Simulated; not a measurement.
# Pb2Pd4Pr4, r2SCAN: a self-consistent calculation at fixed positions

Program: an electronic-structure code (development build), plane waves with its own PAW datasets. The cell is a slab in vacuum. It was generated, and needn't be a real material.

## Input

Lengths are in Å, energies in eV and positions fractional. Keys for the starting density, mixing and convergence are left out.

```yaml
crystal:
  lattice:
    - [7.804199, 0.0, 0.0]
    - [-0.084796, 7.674099, 0.0]
    - [0.0, 0.0, 11.166712]
  atoms:
    - { symbol: Pb, position: [0.982892, 0.993802, 0.24966] }
    - { symbol: Pb, position: [0.490389, 0.500484, 0.248325] }
    - { symbol: Pd, position: [0.373542, 0.889177, 0.251586] }
    - { symbol: Pd, position: [0.119463, 0.388837, 0.255341] }
    - { symbol: Pd, position: [0.607058, 0.128413, 0.259027] }
    - { symbol: Pd, position: [0.869982, 0.628164, 0.243173] }
    - { symbol: Pr, position: [0.179819, 0.672391, 0.087948] }
    - { symbol: Pr, position: [0.313358, 0.176462, 0.077741] }
    - { symbol: Pr, position: [0.831077, 0.310354, 0.081811] }
    - { symbol: Pr, position: [0.681072, 0.836349, 0.083385] }
kpoints:
  mp_grid: { grid: [3, 3, 1], shift: [0.0, 0.5, 0.0] }
magnetization:
  spin_polarized: false
scf:
  occupations: { method: fermi_dirac }
  lower_state_search: standard
hamiltonian:
  pseudopotentials: { kind: paw }
  xc: r2scan
basis:
  ecutwfc: 500
```

## Result

- Free energy: -79572.3576 eV per cell, -7957.2358 eV per atom (its zero depends on the PAW datasets)
- Energy extrapolated to zero smearing: -79571.6208 eV per cell
- Valence electrons: 152
- k-points at the start of the run: 5
- Spin: not polarised

Electrons near each atom are the smooth valence density's integral over a sphere (radii in Å: Pb 1.40, Pd 1.40, Pr 1.40). The spheres may overlap, only waves up to 11 Å⁻¹ are summed, and the values aren't ionic charges.

| Atom | Electrons |
|---|---|
| Pb 1 | 12.05 |
| Pb 2 | 12.02 |
| Pd 3 | 17.25 |
| Pd 4 | 17.23 |
| Pd 5 | 17.24 |
| Pd 6 | 17.26 |
| Pr 7 | 10.41 |
| Pr 8 | 10.37 |
| Pr 9 | 10.38 |
| Pr 10 | 10.41 |

Long-wave Fourier components of the smooth valence density, as its integral over the cell times exp(-iG·r), in electrons:

| h k l | d, Å | Re | Im |
|---|---|---|---|
| 0 0 1 | 11.167 | 40.8 | -120 |
| 1 0 0 | 7.804 | 0.03 | -0.65 |
| 0 1 0 | 7.674 | 1.38 | -0.46 |
| 1 0 1 | 6.396 | 1.26 | 0.39 |
| 1 0 -1 | 6.396 | 2.08 | -0.38 |
| 0 1 1 | 6.325 | 0.96 | -0.13 |
| 0 1 -1 | 6.325 | -0.32 | 0.71 |
| 0 0 2 | 5.583 | -66.3 | -32.9 |
| 1 -1 0 | 5.502 | -17.2 | 0.21 |
| 1 1 0 | 5.442 | -18.8 | 3.64 |
| 1 -1 1 | 4.936 | -5.55 | 14.4 |
| 1 -1 -1 | 4.936 | -3.87 | -12.7 |
| 1 1 1 | 4.892 | -2.75 | 14.3 |
| 1 1 -1 | 4.892 | -9.44 | -14.8 |

This state isn't known to be the ground state.
